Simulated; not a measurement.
# Au4Ni4Li4, PBE: a self-consistent calculation at fixed positions

Program: an electronic-structure code (development build), plane waves with its own PAW datasets. The cell is a known structure type with other elements put in, at an estimated volume. It was generated, and needn't be a real material.

## Input

Lengths are in Å, energies in eV and positions fractional. Keys for the starting density, mixing and convergence are left out.

```yaml
crystal:
  lattice:
    - [6.34441025, 0.0, 0.0]
    - [0.0, 6.86377635, 0.0]
    - [0.0, 0.0, 3.84432534]
  atoms:
    - { symbol: Au, position: [0.2067, 0.3697, 0.25] }
    - { symbol: Au, position: [0.7933, 0.6303, 0.75] }
    - { symbol: Au, position: [0.7067, 0.1303, 0.25] }
    - { symbol: Au, position: [0.2933, 0.8697, 0.75] }
    - { symbol: Ni, position: [0.342, 0.0597, 0.25], spin: 2.0 }
    - { symbol: Ni, position: [0.658, 0.9403, 0.75], spin: -2.0 }
    - { symbol: Ni, position: [0.842, 0.4403, 0.25], spin: 2.0 }
    - { symbol: Ni, position: [0.158, 0.5597, 0.75], spin: -2.0 }
    - { symbol: Li, position: [0.489, 0.664, 0.25] }
    - { symbol: Li, position: [0.511, 0.336, 0.75] }
    - { symbol: Li, position: [0.989, 0.836, 0.25] }
    - { symbol: Li, position: [0.011, 0.164, 0.75] }
kpoints:
  mp_grid: { grid: [3, 3, 5], shift: [0.0, 0.0, 0.5] }
magnetization:
  spin_polarized: true
scf:
  occupations: { method: fermi_dirac, width: 0.0373 }
hamiltonian:
  pseudopotentials: { kind: paw }
  xc: pbe
basis:
  ecutwfc: 420
```

## Result

- Free energy: -76773.3934 eV per cell, -6397.7828 eV per atom (its zero depends on the PAW datasets)
- Energy extrapolated to zero smearing: -76773.3737 eV per cell
- Valence electrons: 160
- k-points at the start of the run: 12
- Spin: collinear, with every site's spin moment under 0.01 μB

Electrons near each atom are the smooth valence density's integral over a sphere (radii in Å: Au 1.40, Ni 1.38, Li 1.40). The spheres may overlap, only waves up to 11 Å⁻¹ are summed, and the values aren't ionic charges.

| Atom | Electrons |
|---|---|
| Au 1 | 18.17 |
| Au 2 | 18.17 |
| Au 3 | 18.17 |
| Au 4 | 18.17 |
| Ni 5 | 18.12 |
| Ni 6 | 18.12 |
| Ni 7 | 18.12 |
| Ni 8 | 18.12 |
| Li 9 | 2.89 |
| Li 10 | 2.89 |
| Li 11 | 2.89 |
| Li 12 | 2.89 |

Long-wave Fourier components of the smooth valence density, as its integral over the cell times exp(-iG·r), in electrons:

| h k l | d, Å | Re | Im |
|---|---|---|---|
| 1 1 0 | 4.659 | -38.7 | 0.00 |
| 1 -1 0 | 4.659 | -38.7 | 0.00 |
| 0 2 0 | 3.432 | 34.9 | 0.00 |
| 0 1 1 | 3.354 | -51.5 | 0.00 |
| 0 1 -1 | 3.354 | 51.5 | 0.00 |
| 2 0 0 | 3.172 | -56.9 | 0.00 |
| 1 2 0 | 3.019 | 13.5 | 0.00 |
| 1 -2 0 | 3.019 | -13.5 | 0.00 |
| 1 1 1 | 2.965 | -11.5 | 0.00 |
| 1 1 -1 | 2.965 | 11.5 | 0.00 |
| 1 -1 1 | 2.965 | -11.5 | 0.00 |
| 1 -1 -1 | 2.965 | 11.5 | 0.00 |
| 2 1 0 | 2.880 | 0.05 | 0.00 |
| 2 -1 0 | 2.880 | -0.05 | 0.00 |

This state isn't known to be the ground state.
